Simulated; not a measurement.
# Pb3O8V2, a composed functional: a self-consistent calculation at fixed positions

Program: an electronic-structure code (development build), plane waves with its own PAW datasets. The cell matches entry 1534194 of the Crystallography Open Database, at 0.990 times its volume per atom.

## Input

Lengths are in Å, energies in eV and positions fractional. Keys for the starting density, mixing and convergence are left out.

```yaml
crystal:
  lattice:
    - [7.62530018, 0.0, 0.0]
    - [5.29410139, 5.48795346, 0.0]
    - [5.29410139, 2.24884556, 5.00602452]
  atoms:
    - { symbol: Pb, position: [0.0, 0.0, 0.0] }
    - { symbol: O, position: [0.335, 0.335, 0.335] }
    - { symbol: O, position: [0.665, 0.665, 0.665] }
    - { symbol: O, position: [0.282, 0.282, 0.75] }
    - { symbol: O, position: [0.75, 0.282, 0.282] }
    - { symbol: O, position: [0.282, 0.75, 0.282] }
    - { symbol: O, position: [0.718, 0.718, 0.25] }
    - { symbol: O, position: [0.718, 0.25, 0.718] }
    - { symbol: O, position: [0.25, 0.718, 0.718] }
    - { symbol: Pb, position: [0.208, 0.208, 0.208] }
    - { symbol: Pb, position: [0.792, 0.792, 0.792] }
    - { symbol: V, position: [0.412, 0.412, 0.412] }
    - { symbol: V, position: [0.588, 0.588, 0.588] }
kpoints:
  mp_grid: { grid: [4, 4, 4], shift: [0.5, 0.5, 0.5] }
magnetization:
  spin_polarized: false
scf:
  occupations: { method: fermi_dirac }
  lower_state_search: "off"
hamiltonian:
  pseudopotentials: { kind: paw }
  xc: { exchange: { rpbe: 0.53, rpw86: 0.47 }, correlation: lda }
basis:
  ecutwfc: 420
```

## Result

- Free energy: -46688.8565 eV per cell, -3591.4505 eV per atom (its zero depends on the PAW datasets)
- Energy extrapolated to zero smearing: -46688.8565 eV per cell
- Valence electrons: 116
- k-points at the start of the run: 10
- Spin: not polarised

Electrons near each atom are the smooth valence density's integral over a sphere (radii in Å: Pb 1.40, O 0.95, V 1.40). The spheres may overlap, only waves up to 11 Å⁻¹ are summed, and the values aren't ionic charges.

| Atom | Electrons |
|---|---|
| Pb 1 | 11.64 |
| O 2 | 5.86 |
| O 3 | 5.86 |
| O 4 | 5.73 |
| O 5 | 5.73 |
| O 6 | 5.73 |
| O 7 | 5.73 |
| O 8 | 5.73 |
| O 9 | 5.73 |
| Pb 10 | 11.67 |
| Pb 11 | 11.67 |
| V 12 | 15.61 |
| V 13 | 15.61 |

Long-wave Fourier components of the smooth valence density, as its integral over the cell times exp(-iG·r), in electrons:

| h k l | d, Å | Re | Im |
|---|---|---|---|
| 1 1 1 | 6.804 | -5.09 | 0.00 |
| 1 0 0 | 5.006 | -11.9 | 0.00 |
| 0 0 1 | 5.006 | -11.9 | 0.00 |
| 0 1 0 | 5.006 | -11.9 | 0.00 |
| 1 0 1 | 4.608 | 7.90 | 0.00 |
| 0 1 1 | 4.608 | 7.90 | 0.00 |
| 1 1 0 | 4.608 | 7.90 | 0.00 |
| 2 1 1 | 3.630 | -6.42 | 0.00 |
| 1 1 2 | 3.630 | -6.42 | 0.00 |
| 1 2 1 | 3.630 | -6.42 | 0.00 |
| 2 2 2 | 3.402 | -19.6 | 0.00 |
| 2 1 2 | 3.203 | 30.8 | 0.00 |
| 1 2 2 | 3.203 | 30.8 | 0.00 |
| 2 2 1 | 3.203 | 30.8 | 0.00 |

This state isn't known to be the ground state.
